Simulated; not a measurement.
# Ce3As, HSE06: a self-consistent calculation at fixed positions

Program: an electronic-structure code (development build), plane waves with its own PAW datasets. The cell is a known structure type with other elements put in, at an estimated volume. It was generated, and needn't be a real material.

## Input

Lengths are in Å, energies in eV and positions fractional. Keys for the starting density, mixing and convergence are left out.

```yaml
crystal:
  lattice:
    - [4.92813385, 0.0, 0.0]
    - [0.0, 4.92813385, 0.0]
    - [0.0, 0.0, 4.92813385]
  atoms:
    - { symbol: Ce, position: [0.0, 0.5, 0.5], spin: 1.0 }
    - { symbol: Ce, position: [0.5, 0.0, 0.5], spin: 1.0 }
    - { symbol: Ce, position: [0.5, 0.5, 0.0], spin: 1.0 }
    - { symbol: As, position: [0.0, 0.0, 0.0] }
kpoints:
  mp_grid: { grid: [4, 4, 4], shift: [0, 0, 0] }
magnetization:
  spin_polarized: true
scf:
  occupations: { method: fermi_dirac }
hamiltonian:
  pseudopotentials: { kind: paw }
  xc: hse06
basis:
  ecutwfc: 420
```

## Result

- Free energy: -24596.5942 eV per cell, -6149.1485 eV per atom (its zero depends on the PAW datasets)
- Energy extrapolated to zero smearing: -24596.5355 eV per cell
- Valence electrons: 51
- k-points at the start of the run: 10
- Spin: collinear
- Total spin moment of the cell: about 5.3 μB

Electrons near each atom are the smooth valence density's integral over a sphere (radii in Å: Ce 1.40, As 1.40). The spheres may overlap, only waves up to 11 Å⁻¹ are summed, and the values aren't ionic charges. The spin moments are the program's own, from other spheres that don't overlap.

| Atom | Electrons | Spin moment, μB |
|---|---|---|
| Ce 1 | 9.39 | 1.48 |
| Ce 2 | 9.39 | 1.48 |
| Ce 3 | 9.39 | 1.48 |
| As 4 | 13.92 | -0.03 |

Long-wave Fourier components of the smooth valence density, as its integral over the cell times exp(-iG·r), in electrons:

| h k l | d, Å | Re | Im |
|---|---|---|---|
| 0 0 1 | 4.928 | 4.57 | 0.00 |
| 0 1 0 | 4.928 | 4.57 | 0.00 |
| 1 0 0 | 4.928 | 4.57 | 0.00 |
| 0 1 1 | 3.485 | 5.47 | 0.00 |
| 0 1 -1 | 3.485 | 5.47 | 0.00 |
| 1 0 1 | 3.485 | 5.47 | 0.00 |
| 1 0 -1 | 3.485 | 5.47 | 0.00 |
| 1 1 0 | 3.485 | 5.47 | 0.00 |
| 1 -1 0 | 3.485 | 5.47 | 0.00 |
| 1 1 1 | 2.845 | 22.0 | 0.00 |
| 1 1 -1 | 2.845 | 22.0 | 0.00 |
| 1 -1 1 | 2.845 | 22.0 | 0.00 |
| 1 -1 -1 | 2.845 | 22.0 | 0.00 |
| 0 0 2 | 2.464 | 17.8 | 0.00 |

This state isn't known to be the ground state. A hybrid can settle in a wrong state on a partly filled d or f shell, so these values are doubtful.
